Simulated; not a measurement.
# SiF10SrCr, PBE +U: a self-consistent calculation at fixed positions

Program: an electronic-structure code (development build), plane waves with its own PAW datasets. The cell is a stack of two films. It was generated, and needn't be a real material.

## Input

Lengths are in Å, energies in eV and positions fractional. Keys for the starting density, mixing and convergence are left out.

```yaml
crystal:
  lattice:
    - [4.808908, -0.048355, 0.037008]
    - [-1.101444, -4.673822, 0.070137]
    - [0.074317, -0.164136, 9.794942]
  atoms:
    - { symbol: Si, position: [0.676832, 0.379855, 0.068129] }
    - { symbol: F, position: [0.298585, 0.052214, 0.326669] }
    - { symbol: F, position: [0.807662, 0.521635, 0.208866] }
    - { symbol: F, position: [0.620224, 0.017609, 0.071811] }
    - { symbol: F, position: [0.306668, 0.399074, 0.06402] }
    - { symbol: Sr, position: [0.328029, 0.66084, 0.507462] }
    - { symbol: F, position: [0.003087, 0.356309, 0.706356] }
    - { symbol: F, position: [0.927292, 0.881175, 0.895703] }
    - { symbol: F, position: [0.548531, 0.266043, 0.889643] }
    - { symbol: F, position: [0.432028, 0.747005, 0.820428] }
    - { symbol: F, position: [0.85907, 0.817201, 0.626645] }
    - { symbol: F, position: [0.500883, 0.202997, 0.632972] }
    - { symbol: Cr, position: [0.752058, 0.059693, 0.756381] }
kpoints:
  mp_grid: { grid: [4, 4, 2], shift: [0.0, 0.5, 0.0] }
magnetization:
  spin_polarized: true
scf:
  occupations: { method: fermi_dirac }
hamiltonian:
  pseudopotentials: { kind: paw }
  xc: pbe
  hubbard:
    projectors: all-electron-ortho-atomic
    sites: [{ species: Cr, l: d, u_eff: 1.55 }]
basis:
  ecutwfc: 420
```

## Result

- Free energy: -15645.0723 eV per cell, -1203.4671 eV per atom (its zero depends on the PAW datasets)
- Energy extrapolated to zero smearing: -15645.0388 eV per cell
- Valence electrons: 98
- k-points at the start of the run: 16
- Spin: collinear
- Total spin moment of the cell: about 2.0 μB

Electrons near each atom are the smooth valence density's integral over a sphere (radii in Å: Si 1.40, F 0.96, Sr 1.40, Cr 1.40). The spheres may overlap, only waves up to 11 Å⁻¹ are summed, and the values aren't ionic charges. The spin moments are the program's own, from other spheres that don't overlap.

| Atom | Electrons | Spin moment, μB |
|---|---|---|
| Si 1 | 5.08 | 0.00 |
| F 2 | 6.61 | -0.01 |
| F 3 | 6.72 | 0.00 |
| F 4 | 6.72 | 0.00 |
| F 5 | 6.67 | 0.00 |
| Sr 6 | 7.86 | 0.00 |
| F 7 | 6.74 | 0.00 |
| F 8 | 6.63 | -0.01 |
| F 9 | 6.68 | -0.01 |
| F 10 | 6.62 | -0.06 |
| F 11 | 6.70 | 0.02 |
| F 12 | 6.68 | 0.00 |
| Cr 13 | 14.53 | 1.62 |

Eigenvalues of the Hubbard occupation matrices (spin up; spin down):

- Cr 13 3d: 0.31 0.37 0.40 0.96 0.97; 0.13 0.15 0.19 0.25 0.30

Long-wave Fourier components of the smooth valence density, as its integral over the cell times exp(-iG·r), in electrons:

| h k l | d, Å | Re | Im |
|---|---|---|---|
| 0 0 1 | 9.790 | 8.15 | 25.2 |
| 0 0 2 | 4.895 | -11.8 | -7.45 |
| 1 0 0 | 4.691 | -12.7 | 11.8 |
| 0 1 0 | 4.683 | 11.4 | -6.32 |
| 0 1 1 | 4.280 | 1.54 | 5.18 |
| 1 0 1 | 4.268 | -19.3 | 10.5 |
| 1 0 -1 | 4.194 | 8.88 | 7.65 |
| 0 1 -1 | 4.170 | -0.78 | -18.3 |
| 1 -1 0 | 3.752 | -5.21 | 3.64 |
| 1 -1 -1 | 3.514 | 20.3 | 4.63 |
| 1 -1 1 | 3.494 | -14.5 | 0.07 |
| 0 1 2 | 3.442 | -12.4 | 14.9 |
| 1 0 2 | 3.425 | -0.34 | -16.6 |
| 1 0 -2 | 3.349 | -16.6 | -11.6 |

This state isn't known to be the ground state.
